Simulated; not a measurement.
# Hf2Cu2O6, r2SCAN +U: a self-consistent calculation at fixed positions

Program: an electronic-structure code (development build), plane waves with its own PAW datasets. The cell is a known structure type with other elements put in, at an estimated volume. It was generated, and needn't be a real material.

## Input

Lengths are in Å, energies in eV and positions fractional. Keys for the starting density, mixing and convergence are left out.

```yaml
crystal:
  lattice:
    - [3.69621414, 3.69621414, 0.0]
    - [0.0, 3.69621414, 3.69621414]
    - [3.69621414, 0.0, 3.69621414]
  atoms:
    - { symbol: Hf, position: [0.0, 0.0, 0.0] }
    - { symbol: Hf, position: [0.5, 0.5, 0.5] }
    - { symbol: Cu, position: [0.25, 0.25, 0.25] }
    - { symbol: Cu, position: [0.75, 0.75, 0.75] }
    - { symbol: O, position: [0.0, 0.5, 0.0] }
    - { symbol: O, position: [0.5, 0.0, 0.5] }
    - { symbol: O, position: [0.0, 0.0, 0.5] }
    - { symbol: O, position: [0.5, 0.5, 0.0] }
    - { symbol: O, position: [0.0, 0.5, 0.5] }
    - { symbol: O, position: [0.5, 0.0, 0.0] }
kpoints:
  mp_grid: { grid: [4, 4, 4], shift: [0.0, 0.0, 0.0] }
magnetization:
  spin_polarized: true
scf:
  occupations: { method: fermi_dirac }
hamiltonian:
  pseudopotentials: { kind: paw }
  xc: r2scan
  hubbard:
    projectors: all-electron-ortho-atomic
    sites: [{ species: Cu, l: d, u_eff: 5.28 }]
basis:
  ecutwfc: 500
```

## Result

- Free energy: -48135.0438 eV per cell, -4813.5044 eV per atom (its zero depends on the PAW datasets)
- Energy extrapolated to zero smearing: -48135.0180 eV per cell
- Valence electrons: 126
- k-points at the start of the run: 36 (the crystal's symmetry wasn't imposed)
- Spin: collinear
- Total spin moment of the cell: about 0.0 μB

Electrons near each atom are the smooth valence density's integral over a sphere (radii in Å: Hf 1.40, Cu 1.40, O 0.95). The spheres may overlap, only waves up to 11 Å⁻¹ are summed, and the values aren't ionic charges. The spin moments are the program's own, from other spheres that don't overlap.

| Atom | Electrons | Spin moment, μB |
|---|---|---|
| Hf 1 | 23.32 | 0.00 |
| Hf 2 | 23.32 | 0.00 |
| Cu 3 | 20.83 | -0.62 |
| Cu 4 | 20.83 | 0.62 |
| O 5 | 5.77 | 0.00 |
| O 6 | 5.77 | 0.00 |
| O 7 | 5.77 | 0.00 |
| O 8 | 5.77 | 0.00 |
| O 9 | 5.77 | 0.00 |
| O 10 | 5.77 | 0.00 |

Long-wave Fourier components of the smooth valence density, as its integral over the cell times exp(-iG·r), in electrons:

| h k l | d, Å | Re | Im |
|---|---|---|---|
| 1 1 0 | 3.696 | -2.76 | 0.00 |
| 0 1 1 | 3.696 | -2.85 | 0.00 |
| 1 0 1 | 3.696 | -2.76 | 0.00 |
| 1 2 1 | 2.614 | 50.2 | 0.00 |
| 0 1 -1 | 2.614 | 50.1 | 0.00 |
| 1 0 -1 | 2.614 | 50.2 | 0.00 |
| 1 -1 0 | 2.614 | 50.2 | 0.00 |
| 2 1 1 | 2.614 | 50.1 | 0.00 |
| 1 1 2 | 2.614 | 50.2 | 0.00 |
| 0 2 0 | 2.134 | 22.0 | 0.00 |
| 2 0 0 | 2.134 | 22.0 | 0.00 |
| 2 2 2 | 2.134 | 22.0 | 0.00 |
| 0 0 2 | 2.134 | 22.0 | 0.00 |
| 2 2 0 | 1.848 | 59.5 | 0.00 |

This state isn't known to be the ground state.
